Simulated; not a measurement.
# Se4CrNb2, PBE: a self-consistent calculation at fixed positions

Program: an electronic-structure code (development build), plane waves with its own PAW datasets. The cell matches entry 1527788 of the Crystallography Open Database, at 0.981 times its volume per atom.

## Input

Lengths are in Å, energies in eV and positions fractional. Keys for the starting density, mixing and convergence are left out.

```yaml
crystal:
  lattice:
    - [0.0, 3.458286, 0.0]
    - [3.948298, -1.729143, 5.458886]
    - [3.020929, 0.0, -5.458886]
  atoms:
    - { symbol: Se, position: [0.6353, 0.2706, 0.9746] }
    - { symbol: Se, position: [0.3647, 0.7294, 0.0254] }
    - { symbol: Cr, position: [0.0, 0.0, 0.0] }
    - { symbol: Se, position: [0.899, 0.798, 0.554] }
    - { symbol: Se, position: [0.101, 0.202, 0.446] }
    - { symbol: Nb, position: [0.2575, 0.515, 0.32] }
    - { symbol: Nb, position: [0.7425, 0.485, 0.68] }
kpoints:
  mp_grid: { grid: [5, 3, 3], shift: [0.0, 0.5, 0.5] }
magnetization:
  spin_polarized: false
scf:
  occupations: { method: fermi_dirac }
  lower_state_search: "off"
hamiltonian:
  pseudopotentials: { kind: paw }
  xc: pbe
basis:
  ecutwfc: 420
```

## Result

- Free energy: -34363.0525 eV per cell, -4909.0075 eV per atom (its zero depends on the PAW datasets)
- Energy extrapolated to zero smearing: -34362.9484 eV per cell
- Valence electrons: 104
- k-points at the start of the run: 23
- Spin: not polarised

Electrons near each atom are the smooth valence density's integral over a sphere (radii in Å: Se 1.40, Cr 1.40, Nb 1.40). The spheres may overlap, only waves up to 11 Å⁻¹ are summed, and the values aren't ionic charges.

| Atom | Electrons |
|---|---|
| Se 1 | 15.19 |
| Se 2 | 15.19 |
| Cr 3 | 13.40 |
| Se 4 | 15.32 |
| Se 5 | 15.32 |
| Nb 6 | 11.53 |
| Nb 7 | 11.53 |

Long-wave Fourier components of the smooth valence density, as its integral over the cell times exp(-iG·r), in electrons:

| h k l | d, Å | Re | Im |
|---|---|---|---|
| 0 1 0 | 6.098 | -4.31 | 0.00 |
| 0 0 1 | 5.647 | 4.43 | 0.00 |
| 0 1 -1 | 5.459 | 12.4 | 0.00 |
| 0 1 1 | 3.472 | 4.84 | 0.00 |
| 0 2 -1 | 3.342 | 7.34 | 0.00 |
| 1 0 0 | 3.327 | 12.6 | 0.00 |
| 1 -1 0 | 3.327 | 12.6 | 0.00 |
| 0 1 -2 | 3.117 | 1.55 | 0.00 |
| 0 2 0 | 3.049 | -16.4 | 0.00 |
| 1 0 -1 | 3.024 | -1.87 | 0.00 |
| 1 -1 1 | 3.024 | -1.87 | 0.00 |
| 0 0 2 | 2.824 | 37.1 | 0.00 |
| 1 0 1 | 2.731 | -37.1 | 0.00 |
| 1 -1 -1 | 2.731 | -37.1 | 0.00 |

This state isn't known to be the ground state.
